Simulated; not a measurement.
# Ce2Ge2Cd2S8, a composed functional: a self-consistent calculation at fixed positions

Program: an electronic-structure code (development build), plane waves with its own PAW datasets. The cell is a known structure type with other elements put in, at an estimated volume. It was generated, and needn't be a real material.

## Input

Lengths are in Å, energies in eV and positions fractional. Keys for the starting density, mixing and convergence are left out.

```yaml
crystal:
  lattice:
    - [-10.324899, 0.0, 0.0]
    - [0.0, -5.117022, 3.233924]
    - [0.0, 5.117022, 3.233924]
  atoms:
    - { symbol: Ce, position: [0.0, 0.0, 0.0] }
    - { symbol: Ce, position: [0.5, 0.0, 0.0] }
    - { symbol: Ge, position: [0.75, 0.72854, 0.29418] }
    - { symbol: Ge, position: [0.25, 0.29418, 0.72854] }
    - { symbol: Cd, position: [0.75, 0.38368, 0.72398] }
    - { symbol: Cd, position: [0.25, 0.72398, 0.38368] }
    - { symbol: S, position: [0.92186, 0.52966, 0.07354] }
    - { symbol: S, position: [0.07814, 0.07354, 0.52966] }
    - { symbol: S, position: [0.57814, 0.52966, 0.07354] }
    - { symbol: S, position: [0.42186, 0.07354, 0.52966] }
    - { symbol: S, position: [0.75, 0.09744, 0.28736] }
    - { symbol: S, position: [0.25, 0.28736, 0.09744] }
    - { symbol: S, position: [0.75, 0.80899, 0.68521] }
    - { symbol: S, position: [0.25, 0.68521, 0.80899] }
kpoints:
  mp_grid: { grid: [2, 4, 4], shift: [0.0, 0.5, 0.5] }
magnetization:
  spin_polarized: false
scf:
  occupations: { method: gaussian, width: 0.0463 }
  lower_state_search: "off"
hamiltonian:
  pseudopotentials: { kind: paw }
  xc: { exchange: { rpbe: 0.32, slater: 0.68 }, correlation: pbe }
basis:
  ecutwfc: 420
```

## Result

- Free energy: -44485.0569 eV per cell, -3177.5041 eV per atom (its zero depends on the PAW datasets)
- Energy extrapolated to zero smearing: -44485.0366 eV per cell
- Valence electrons: 140
- k-points at the start of the run: 12
- Spin: not polarised

Electrons near each atom are the smooth valence density's integral over a sphere (radii in Å: Ce 1.40, Ge 1.40, Cd 1.40, S 1.32). The spheres may overlap, only waves up to 11 Å⁻¹ are summed, and the values aren't ionic charges.

| Atom | Electrons |
|---|---|
| Ce 1 | 9.18 |
| Ce 2 | 9.18 |
| Ge 3 | 13.42 |
| Ge 4 | 13.42 |
| Cd 5 | 18.74 |
| Cd 6 | 18.74 |
| S 7 | 5.29 |
| S 8 | 5.29 |
| S 9 | 5.29 |
| S 10 | 5.29 |
| S 11 | 5.36 |
| S 12 | 5.36 |
| S 13 | 5.33 |
| S 14 | 5.33 |

Long-wave Fourier components of the smooth valence density, as its integral over the cell times exp(-iG·r), in electrons:

| h k l | d, Å | Re | Im |
|---|---|---|---|
| 0 0 1 | 5.468 | -1.81 | 4.88 |
| 0 1 0 | 5.468 | -1.81 | 4.88 |
| 2 0 0 | 5.162 | -49.8 | 0.00 |
| 0 1 -1 | 5.117 | -31.6 | 0.00 |
| 1 0 1 | 4.832 | -0.49 | 7.99 |
| 1 0 -1 | 4.832 | 0.49 | 7.99 |
| 1 1 0 | 4.832 | 0.49 | -7.99 |
| 1 -1 0 | 4.832 | -0.49 | -7.99 |
| 1 1 -1 | 4.585 | -18.4 | 0.00 |
| 1 -1 1 | 4.585 | 18.4 | 0.00 |
| 2 0 1 | 3.754 | 28.3 | -7.32 |
| 2 0 -1 | 3.754 | 28.3 | 7.32 |
| 2 1 0 | 3.754 | 28.3 | -7.32 |
| 2 -1 0 | 3.754 | 28.3 | 7.32 |

This state isn't known to be the ground state.
